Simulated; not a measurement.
# ZnPd2, r2SCAN: a self-consistent calculation at fixed positions

Program: an electronic-structure code (development build), plane waves with its own PAW datasets. The cell is a crystal's, with a point defect. It was generated, and needn't be a real material.

## Input

Lengths are in Å, energies in eV and positions fractional. Keys for the starting density, mixing and convergence are left out.

```yaml
crystal:
  lattice:
    - [4.034842, -0.004923, 0.019191]
    - [-0.004923, 4.04293, -0.007763]
    - [0.015662, -0.006335, 3.286952]
  atoms:
    - { symbol: Zn, position: [0.054042, 0.567554, 0.555024] }
    - { symbol: Pd, position: [0.928632, 0.963585, 0.992311] }
    - { symbol: Pd, position: [0.51253, 0.519008, 0.128567] }
kpoints:
  mp_grid: { grid: [5, 5, 6], shift: [0.0, 0.0, 0.0] }
magnetization:
  spin_polarized: false
scf:
  occupations: { method: cold, width: 0.1622 }
  lower_state_search: "off"
hamiltonian:
  pseudopotentials: { kind: paw }
  xc: r2scan
basis:
  ecutwfc: 500
```

## Result

- Free energy: -17296.5840 eV per cell, -5765.5280 eV per atom (its zero depends on the PAW datasets)
- Energy extrapolated to zero smearing: -17296.5864 eV per cell
- Valence electrons: 48
- k-points at the start of the run: 76
- Spin: not polarised

Electrons near each atom are the smooth valence density's integral over a sphere (radii in Å: Zn 1.40, Pd 1.40). The spheres may overlap, only waves up to 11 Å⁻¹ are summed, and the values aren't ionic charges.

| Atom | Electrons |
|---|---|
| Zn 1 | 11.71 |
| Pd 2 | 17.38 |
| Pd 3 | 17.32 |

Long-wave Fourier components of the smooth valence density, as its integral over the cell times exp(-iG·r), in electrons:

| h k l | d, Å | Re | Im |
|---|---|---|---|
| 0 1 0 | 4.043 | -9.04 | 8.90 |
| 1 0 0 | 4.035 | 7.73 | 3.94 |
| 0 0 1 | 3.287 | 12.8 | -5.42 |
| 1 -1 0 | 2.859 | 14.0 | 2.13 |
| 1 1 0 | 2.852 | 13.8 | 10.5 |
| 1 0 1 | 2.560 | -3.40 | 17.5 |
| 0 1 -1 | 2.555 | 9.73 | -5.19 |
| 0 1 1 | 2.546 | 9.09 | 5.55 |
| 1 0 -1 | 2.537 | -5.81 | -2.82 |
| 1 -1 1 | 2.167 | 20.6 | -5.33 |
| 1 1 1 | 2.159 | 13.6 | -7.58 |
| 1 1 -1 | 2.150 | 19.6 | 6.83 |
| 1 -1 -1 | 2.147 | 19.7 | 10.4 |
| 0 2 0 | 2.021 | 18.4 | -3.28 |

This state isn't known to be the ground state.
